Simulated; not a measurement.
# BN4Li6, a composed functional: a self-consistent calculation at fixed positions

Program: an electronic-structure code (development build), plane waves with its own PAW datasets. The cell is a crystal's, with a point defect. It was generated, and needn't be a real material.

## Input

Lengths are in Å, energies in eV and positions fractional. Keys for the starting density, mixing and convergence are left out.

```yaml
crystal:
  lattice:
    - [4.608566, -0.016722, 0.060907]
    - [-0.016722, 4.566711, 0.077383]
    - [0.068983, 0.087643, 5.264719]
  atoms:
    - { symbol: B, position: [0.991785, 0.99626, 0.018359] }
    - { symbol: "N", position: [0.287749, 0.280558, 0.497515] }
    - { symbol: "N", position: [0.212477, 0.807145, 0.996209] }
    - { symbol: "N", position: [0.697202, 0.693463, 0.507487] }
    - { symbol: "N", position: [0.801834, 0.186157, 0.005031] }
    - { symbol: Li, position: [0.005267, 0.49832, 0.248963] }
    - { symbol: Li, position: [0.990146, 0.492512, 0.747916] }
    - { symbol: Li, position: [0.512905, 0.003017, 0.248076] }
    - { symbol: Li, position: [0.498988, 0.003488, 0.749886] }
    - { symbol: Li, position: [0.994768, 0.989932, 0.495286] }
    - { symbol: Li, position: [0.501801, 0.496253, 0.995518] }
kpoints:
  mp_grid: { grid: [4, 4, 4], shift: [0.0, 0.0, 0.5] }
magnetization:
  spin_polarized: false
scf:
  occupations: { method: fermi_dirac }
  lower_state_search: "off"
hamiltonian:
  pseudopotentials: { kind: paw }
  xc: { exchange: r2scan, correlation: pbesol }
total_charge: -2
basis:
  ecutwfc: 500
```

## Result

- Free energy: -2929.8809 eV per cell, -266.3528 eV per atom (its zero depends on the PAW datasets)
- Energy extrapolated to zero smearing: -2929.8219 eV per cell
- Valence electrons: 43
- k-points at the start of the run: 32
- Spin: not polarised

Electrons near each atom are the smooth valence density's integral over a sphere (radii in Å: B 1.15, N 1.02, Li 1.40). The spheres may overlap, only waves up to 11 Å⁻¹ are summed, and the values aren't ionic charges.

| Atom | Electrons |
|---|---|
| B 1 | 4.91 |
| N 2 | 4.75 |
| N 3 | 5.26 |
| N 4 | 4.73 |
| N 5 | 5.41 |
| Li 6 | 3.42 |
| Li 7 | 3.43 |
| Li 8 | 3.57 |
| Li 9 | 3.55 |
| Li 10 | 3.60 |
| Li 11 | 3.23 |

Long-wave Fourier components of the smooth valence density, as its integral over the cell times exp(-iG·r), in electrons:

| h k l | d, Å | Re | Im |
|---|---|---|---|
| 0 0 1 | 5.261 | 1.80 | -0.15 |
| 1 0 0 | 4.607 | 1.92 | 0.18 |
| 0 1 0 | 4.565 | 2.87 | -0.20 |
| 1 0 1 | 3.513 | 1.93 | -0.31 |
| 0 1 1 | 3.507 | 2.37 | -0.25 |
| 1 0 -1 | 3.421 | 1.94 | 0.40 |
| 0 1 -1 | 3.392 | 2.99 | 0.45 |
| 1 -1 0 | 3.256 | -1.10 | 0.20 |
| 1 1 0 | 3.230 | -1.56 | -0.66 |
| 1 1 1 | 2.806 | 14.4 | 0.29 |
| 1 -1 -1 | 2.775 | -11.2 | 0.64 |
| 1 -1 1 | 2.762 | -10.4 | 0.63 |
| 1 1 -1 | 2.702 | 12.6 | 0.73 |
| 0 0 2 | 2.631 | 9.85 | -0.39 |

This state isn't known to be the ground state.
